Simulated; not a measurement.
# Ba2VN2, HSE06: a self-consistent calculation at fixed positions

Program: an electronic-structure code (development build), plane waves with its own PAW datasets. The cell is a known structure type with other elements put in, at an estimated volume. It was generated, and needn't be a real material.

## Input

Lengths are in Å, energies in eV and positions fractional. Keys for the starting density, mixing and convergence are left out.

```yaml
crystal:
  lattice:
    - [0.0, 4.118626, 0.0]
    - [4.118626, 0.0, 0.0]
    - [2.059313, 2.059313, -6.475031]
  atoms:
    - { symbol: Ba, position: [0.3443, 0.3443, 0.3114] }
    - { symbol: Ba, position: [0.6557, 0.6557, 0.6886] }
    - { symbol: V, position: [0.0, 0.0, 0.0], spin: 2.0 }
    - { symbol: "N", position: [0.1411, 0.1411, 0.7178] }
    - { symbol: "N", position: [0.8589, 0.8589, 0.2822] }
kpoints:
  mp_grid: { grid: [5, 5, 3], shift: [0, 0, 0] }
magnetization:
  spin_polarized: true
scf:
  occupations: { method: gaussian, width: 0.0151 }
hamiltonian:
  pseudopotentials: { kind: paw }
  xc: hse06
basis:
  ecutwfc: 420
```

## Result

- Free energy: -15590.0265 eV per cell, -3118.0053 eV per atom (its zero depends on the PAW datasets)
- Energy extrapolated to zero smearing: -15590.0264 eV per cell
- Valence electrons: 43
- k-points at the start of the run: 24
- Spin: collinear
- Total spin moment of the cell: about 1.3 μB

Electrons near each atom are the smooth valence density's integral over a sphere (radii in Å: Ba 1.40, V 1.40, N 1.02). The spheres may overlap, only waves up to 11 Å⁻¹ are summed, and the values aren't ionic charges. The spin moments are the program's own, from other spheres that don't overlap.

| Atom | Electrons | Spin moment, μB |
|---|---|---|
| Ba 1 | 7.43 | 0.01 |
| Ba 2 | 7.43 | 0.01 |
| V 3 | 12.68 | 0.91 |
| N 4 | 4.84 | -0.09 |
| N 5 | 4.84 | -0.09 |

Long-wave Fourier components of the smooth valence density, as its integral over the cell times exp(-iG·r), in electrons:

| h k l | d, Å | Re | Im |
|---|---|---|---|
| 0 0 1 | 6.475 | 3.94 | 0.00 |
| 0 1 0 | 3.925 | 9.30 | 0.00 |
| 0 1 1 | 3.925 | 9.30 | 0.00 |
| 1 0 0 | 3.925 | 9.30 | 0.00 |
| 1 0 1 | 3.925 | 9.30 | 0.00 |
| 0 0 2 | 3.237 | -4.07 | 0.00 |
| 0 1 2 | 2.980 | 8.60 | 0.00 |
| 0 1 -1 | 2.980 | 8.60 | 0.00 |
| 1 0 2 | 2.980 | 8.60 | 0.00 |
| 1 0 -1 | 2.980 | 8.60 | 0.00 |
| 1 1 1 | 2.912 | 21.5 | 0.00 |
| 1 -1 0 | 2.912 | 21.5 | 0.00 |
| 1 1 0 | 2.656 | 4.08 | 0.00 |
| 1 1 2 | 2.656 | 4.08 | 0.00 |

A later search on this cell and these settings reached a state 32 meV per atom lower, so the state above isn't the ground state. A hybrid can settle in a wrong state on a partly filled d or f shell, so these values are doubtful.
